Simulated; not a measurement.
# Li4K4Se4, PBE: a self-consistent calculation at fixed positions

Program: an electronic-structure code (development build), plane waves with its own PAW datasets. The cell is strained, with displaced atoms. It was generated, and needn't be a real material.

## Input

Lengths are in Å, energies in eV and positions fractional. Keys for the starting density, mixing and convergence are left out.

```yaml
crystal:
  lattice:
    - [4.524639, -0.011712, -7.245935]
    - [-0.002897, 4.523161, 0.005499]
    - [4.52349, 0.005918, 7.245218]
  atoms:
    - { symbol: Li, position: [0.389963, 0.245517, 0.384585] }
    - { symbol: Li, position: [0.877101, 0.261315, 0.874608] }
    - { symbol: Li, position: [0.126811, 0.751926, 0.129098] }
    - { symbol: Li, position: [0.621227, 0.753403, 0.622968] }
    - { symbol: K, position: [0.306723, 0.251299, 0.952104] }
    - { symbol: K, position: [0.80043, 0.232219, 0.450148] }
    - { symbol: K, position: [0.192445, 0.741025, 0.556767] }
    - { symbol: K, position: [0.705463, 0.745241, 0.058018] }
    - { symbol: Se, position: [0.026566, 0.251353, 0.225207] }
    - { symbol: Se, position: [0.529099, 0.252153, 0.728782] }
    - { symbol: Se, position: [0.475236, 0.762676, 0.280942] }
    - { symbol: Se, position: [0.973361, 0.735849, 0.780655] }
kpoints:
  mp_grid: { grid: [3, 4, 3], shift: [0.5, 0.0, 0.5] }
magnetization:
  spin_polarized: false
scf:
  occupations: { method: fermi_dirac }
  lower_state_search: "off"
hamiltonian:
  pseudopotentials: { kind: paw }
  xc: pbe
basis:
  ecutwfc: 420
```

## Result

- Free energy: -28860.7635 eV per cell, -2405.0636 eV per atom (its zero depends on the PAW datasets)
- Energy extrapolated to zero smearing: -28860.7635 eV per cell
- Valence electrons: 112
- k-points at the start of the run: 19
- Spin: not polarised

Electrons near each atom are the smooth valence density's integral over a sphere (radii in Å: Li 1.40, K 1.40, Se 1.40). The spheres may overlap, only waves up to 11 Å⁻¹ are summed, and the values aren't ionic charges.

| Atom | Electrons |
|---|---|
| Li 1 | 2.69 |
| Li 2 | 2.71 |
| Li 3 | 2.69 |
| Li 4 | 2.70 |
| K 5 | 7.84 |
| K 6 | 7.85 |
| K 7 | 7.84 |
| K 8 | 7.84 |
| Se 9 | 15.06 |
| Se 10 | 15.06 |
| Se 11 | 15.08 |
| Se 12 | 15.07 |

Long-wave Fourier components of the smooth valence density, as the integral over the cell of the density times exp(-iG·r), in electrons:

| h k l | d, Å | Re | Im |
|---|---|---|---|
| 1 0 0 | 7.675 | 0.14 | 0.82 |
| 0 0 1 | 7.674 | 0.13 | -0.05 |
| 1 0 -1 | 7.246 | 11.2 | -0.06 |
| 1 0 1 | 4.524 | 0.56 | -0.03 |
| 0 1 0 | 4.523 | -0.33 | -0.06 |
| 2 0 -1 | 4.261 | -0.54 | 1.09 |
| 1 0 -2 | 4.261 | 0.24 | 0.69 |
| 1 -1 0 | 3.901 | -2.18 | -0.35 |
| 0 1 1 | 3.897 | -0.94 | -2.93 |
| 0 1 -1 | 3.896 | -1.30 | 2.25 |
| 1 1 0 | 3.893 | -1.97 | 1.06 |
| 1 -1 -1 | 3.841 | -28.5 | -1.52 |
| 2 0 0 | 3.838 | 29.0 | -0.35 |
| 0 0 2 | 3.837 | -28.4 | 1.30 |

This state isn't known to be the ground state.
